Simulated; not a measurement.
# SrTiO3, a composed functional: a self-consistent calculation at fixed positions

Program: an electronic-structure code (development build), plane waves with its own PAW datasets. The cell is strained, with displaced atoms. It was generated, and needn't be a real material.

## Input

Lengths are in Å, energies in eV and positions fractional. Keys for the starting density, mixing and convergence are left out.

```yaml
crystal:
  lattice:
    - [3.913239, -0.020502, -0.007735]
    - [-0.020502, 3.948638, -0.006461]
    - [-0.007735, -0.006461, 3.966568]
  atoms:
    - { symbol: Sr, position: [0.46215, 0.514536, 0.501702] }
    - { symbol: Ti, position: [0.031414, 0.030124, 0.995427], spin: 1.0 }
    - { symbol: O, position: [0.481599, 0.996617, 0.999933] }
    - { symbol: O, position: [0.006742, 0.540278, 0.006339] }
    - { symbol: O, position: [0.971868, 0.989296, 0.493505] }
kpoints:
  mp_grid: { grid: [3, 3, 3], shift: [0, 0, 0] }
magnetization:
  spin_polarized: true
scf:
  occupations: { method: fermi_dirac, width: 0.0641 }
hamiltonian:
  pseudopotentials: { kind: paw }
  xc:
    exchange: pbe
    correlation: pbe
    exx: { coeff: 0.48, omega: 0.122 }
basis:
  ecutwfc: 420
```

## Result

The hybrid ran on the mesh above. Its free energy and density were then corrected to a 5×5×5 mesh, by adding the change that a PBE run showed between the two meshes.

- Free energy: -7757.8691 eV per cell, -1551.5738 eV per atom (its zero depends on the PAW datasets)
- Valence electrons: 40
- k-points at the start of the run: 14
- Spin: collinear, with every site's spin moment under 0.01 μB

Electrons near each atom are the smooth valence density's integral over a sphere (radii in Å: Sr 1.40, Ti 1.40, O 0.95). The spheres may overlap, only waves up to 11 Å⁻¹ are summed, and the values aren't ionic charges.

| Atom | Electrons |
|---|---|
| Sr 1 | 8.01 |
| Ti 2 | 11.93 |
| O 3 | 5.84 |
| O 4 | 5.81 |
| O 5 | 5.79 |

Long-wave Fourier components of the smooth valence density, as its integral over the cell times exp(-iG·r), in electrons:

| h k l | d, Å | Re | Im |
|---|---|---|---|
| 0 0 1 | 3.966 | 7.56 | -0.12 |
| 0 1 0 | 3.949 | 7.58 | 0.76 |
| 1 0 0 | 3.913 | 7.56 | -3.01 |
| 0 1 -1 | 2.803 | 6.42 | -0.88 |
| 1 -1 0 | 2.794 | 6.35 | 0.43 |
| 0 1 1 | 2.794 | 6.57 | -0.60 |
| 1 0 -1 | 2.791 | 6.25 | -1.59 |
| 1 0 1 | 2.780 | 6.37 | -2.01 |
| 1 1 0 | 2.765 | 5.98 | -0.18 |
| 1 -1 -1 | 2.285 | -8.18 | -2.76 |
| 1 -1 1 | 2.284 | -8.21 | -2.39 |
| 1 1 -1 | 2.274 | -8.63 | -3.01 |
| 1 1 1 | 2.263 | -8.31 | -2.66 |
| 0 0 2 | 1.983 | 16.0 | 0.23 |

This state isn't known to be the ground state.
